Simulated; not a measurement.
# Sr2Ag2As2, ωPBEh: a self-consistent calculation at fixed positions

Program: an electronic-structure code (development build), plane waves with its own PAW datasets. The cell matches entry 7209311 of the Crystallography Open Database, at 1.045 times its volume per atom.

## Input

Lengths are in Å, energies in eV and positions fractional. Keys for the starting density, mixing and convergence are left out.

```yaml
crystal:
  lattice:
    - [4.595556, 0.0, 0.0]
    - [-2.297778, 3.979869, 0.0]
    - [0.0, 0.0, 8.41284]
  atoms:
    - { symbol: Sr, position: [0.0, 0.0, 0.0] }
    - { symbol: Sr, position: [0.0, 0.0, 0.5] }
    - { symbol: Ag, position: [0.3333, 0.6667, 0.75] }
    - { symbol: Ag, position: [0.6666, 0.3333, 0.25] }
    - { symbol: As, position: [0.3333, 0.6667, 0.25] }
    - { symbol: As, position: [0.6666, 0.3333, 0.75] }
kpoints:
  mp_grid: { grid: [3, 3, 1], shift: [0, 0, 0] }
magnetization:
  spin_polarized: false
scf:
  occupations: { method: fermi_dirac }
hamiltonian:
  pseudopotentials: { kind: paw }
  xc: wpbeh
basis:
  ecutwfc: 420
```

## Result

The hybrid ran on the mesh above. Its free energy and density were then corrected to a 5×5×2 mesh, by adding the change that a PBE run showed between the two meshes.

- Free energy: -31993.5151 eV per cell, -5332.2525 eV per atom (its zero depends on the PAW datasets)
- Valence electrons: 88
- k-points at the start of the run: 4
- Spin: not polarised

Electrons near each atom are the smooth valence density's integral over a sphere (radii in Å: Sr 1.40, Ag 1.40, As 1.40). The spheres may overlap, only waves up to 11 Å⁻¹ are summed, and the values aren't ionic charges.

| Atom | Electrons |
|---|---|
| Sr 1 | 7.97 |
| Sr 2 | 7.97 |
| Ag 3 | 18.16 |
| Ag 4 | 18.16 |
| As 5 | 14.09 |
| As 6 | 14.09 |

Long-wave Fourier components of the smooth valence density, as its integral over the cell times exp(-iG·r), in electrons:

| h k l | d, Å | Re | Im |
|---|---|---|---|
| 0 0 2 | 4.206 | -42.1 | 0.00 |
| 0 1 0 | 3.980 | -14.7 | 0.00 |
| 1 0 0 | 3.980 | -14.7 | -0.01 |
| 1 -1 0 | 3.980 | -14.7 | -0.01 |
| 0 1 1 | 3.598 | -5.01 | 0.00 |
| 0 1 -1 | 3.598 | 5.01 | 0.00 |
| 1 0 1 | 3.598 | 5.01 | 0.00 |
| 1 0 -1 | 3.598 | -5.01 | 0.00 |
| 1 -1 1 | 3.598 | -5.01 | 0.00 |
| 1 -1 -1 | 3.598 | 5.01 | 0.00 |
| 0 1 2 | 2.891 | 30.9 | 0.00 |
| 0 1 -2 | 2.891 | 30.9 | 0.00 |
| 1 0 2 | 2.891 | 30.9 | 0.01 |
| 1 0 -2 | 2.891 | 30.9 | 0.01 |

This state isn't known to be the ground state.
